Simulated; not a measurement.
# NiSe, a composed functional: a self-consistent calculation at fixed positions

Program: an electronic-structure code (development build), plane waves with its own PAW datasets. The cell is a known structure type with other elements put in, then strained and with its atoms displaced. It was generated, and needn't be a real material.

## Input

Lengths are in Å, energies in eV and positions fractional. Keys for the starting density, mixing and convergence are left out.

```yaml
crystal:
  lattice:
    - [-0.000252, 2.646413, 2.611068]
    - [2.649045, 0.002553, 2.608263]
    - [2.659687, 2.65425, -0.008089]
  atoms:
    - { symbol: Ni, position: [0.05363, 0.001043, 0.891697] }
    - { symbol: Se, position: [0.40864, 0.52579, 0.433081] }
kpoints:
  mp_grid: { grid: [6, 6, 6], shift: [0.0, 0.0, 0.5] }
magnetization:
  spin_polarized: false
scf:
  occupations: { method: fermi_dirac }
  lower_state_search: "off"
hamiltonian:
  pseudopotentials: { kind: paw }
  xc:
    exchange: { pbe: { weight: 1.0, kappa: 0.876, mu: 0.1281 } }
    correlation: { pbe: { weight: 1.0, beta: 0.0769 } }
basis:
  ecutwfc: 420
```

## Result

- Free energy: -11218.1965 eV per cell, -5609.0982 eV per atom (its zero depends on the PAW datasets)
- Energy extrapolated to zero smearing: -11218.1583 eV per cell
- Valence electrons: 34
- k-points at the start of the run: 108
- Spin: not polarised

Electrons near each atom are the smooth valence density's integral over a sphere (radii in Å: Ni 1.38, Se 1.40). The spheres may overlap, only waves up to 11 Å⁻¹ are summed, and the values aren't ionic charges.

| Atom | Electrons |
|---|---|
| Ni 1 | 17.49 |
| Se 2 | 15.02 |

Long-wave Fourier components of the smooth valence density, as its integral over the cell times exp(-iG·r), in electrons:

| h k l | d, Å | Re | Im |
|---|---|---|---|
| 0 0 1 | 3.057 | 0.62 | 4.16 |
| 1 0 0 | 3.045 | 3.70 | -10.5 |
| 1 1 1 | 3.045 | 5.56 | -3.60 |
| 0 1 0 | 3.041 | 2.88 | 1.68 |
| 0 1 1 | 2.655 | 19.5 | 10.5 |
| 1 0 1 | 2.649 | 17.4 | 12.5 |
| 1 1 0 | 2.614 | 20.8 | -0.39 |
| 1 1 2 | 1.879 | 7.52 | 15.4 |
| 1 -1 0 | 1.871 | 14.7 | 1.63 |
| 1 0 -1 | 1.866 | 12.3 | -7.32 |
| 0 1 -1 | 1.862 | 13.7 | -10.2 |
| 2 1 1 | 1.859 | 11.0 | 7.06 |
| 1 2 1 | 1.859 | 15.0 | 7.67 |
| 0 1 2 | 1.602 | -2.91 | 4.46 |

This state isn't known to be the ground state.
